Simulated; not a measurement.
# N2Ba4H2C, PBE: a self-consistent calculation at fixed positions

Program: an electronic-structure code (development build), plane waves with its own PAW datasets. The cell is a crystal's, with a point defect. It was generated, and needn't be a real material.

## Input

Lengths are in Å, energies in eV and positions fractional. Keys for the starting density, mixing and convergence are left out.

```yaml
crystal:
  lattice:
    - [6.072826, 3.510249, -0.000545]
    - [-2.029144, 3.518682, 0.006401]
    - [-0.003459, -2.33524, 6.868253]
  atoms:
    - { symbol: "N", position: [0.253857, 0.743503, 0.50111] }
    - { symbol: "N", position: [0.754677, 0.23849, 0.494739] }
    - { symbol: Ba, position: [0.123875, 0.344371, 0.712091] }
    - { symbol: Ba, position: [0.619494, 0.848904, 0.716218] }
    - { symbol: Ba, position: [0.388631, 0.143576, 0.279285] }
    - { symbol: Ba, position: [0.876653, 0.64095, 0.267662] }
    - { symbol: H, position: [0.003205, 0.001896, 0.998839] }
    - { symbol: H, position: [0.503788, 0.483042, 0.996186] }
    - { symbol: C, position: [0.902514, 0.000492, 0.059535] }
kpoints:
  mp_grid: { grid: [3, 5, 3], shift: [0.5, 0.5, 0.0] }
magnetization:
  spin_polarized: false
scf:
  occupations: { method: gaussian, width: 0.2609 }
  lower_state_search: "off"
hamiltonian:
  pseudopotentials: { kind: paw }
  xc: pbe
basis:
  ecutwfc: 420
```

## Result

- Free energy: -24847.3332 eV per cell, -2760.8148 eV per atom (its zero depends on the PAW datasets)
- Energy extrapolated to zero smearing: -24847.2140 eV per cell
- Valence electrons: 56
- k-points at the start of the run: 23
- Spin: not polarised

Electrons near each atom are the smooth valence density's integral over a sphere (radii in Å: N 1.02, Ba 1.40, H 0.66, C 1.06). The spheres may overlap, only waves up to 11 Å⁻¹ are summed, and the values aren't ionic charges.

| Atom | Electrons |
|---|---|
| N 1 | 4.61 |
| N 2 | 4.58 |
| Ba 3 | 7.42 |
| Ba 4 | 7.43 |
| Ba 5 | 7.41 |
| Ba 6 | 7.53 |
| H 7 | 1.18 |
| H 8 | 0.60 |
| C 9 | 4.00 |

Long-wave Fourier components of the smooth valence density, as its integral over the cell times exp(-iG·r), in electrons:

| h k l | d, Å | Re | Im |
|---|---|---|---|
| 1 0 0 | 6.915 | 2.47 | 2.62 |
| 0 0 1 | 6.871 | -10.2 | -1.77 |
| 1 0 -1 | 5.343 | 1.30 | 3.59 |
| 1 0 1 | 4.510 | 3.98 | 1.32 |
| 0 1 0 | 3.899 | 3.08 | -0.20 |
| 0 1 -1 | 3.892 | 2.54 | 1.22 |
| 1 -1 0 | 3.465 | -2.12 | 2.15 |
| 1 1 -1 | 3.465 | -4.65 | 2.36 |
| 2 0 0 | 3.457 | -4.25 | 3.14 |
| 0 0 2 | 3.436 | -4.51 | -2.95 |
| 1 1 0 | 3.331 | -4.75 | 1.54 |
| 1 -1 1 | 3.323 | -4.44 | 0.22 |
| 2 0 -1 | 3.320 | -7.22 | 3.29 |
| 1 0 -2 | 3.306 | 0.66 | 2.95 |

This state isn't known to be the ground state.
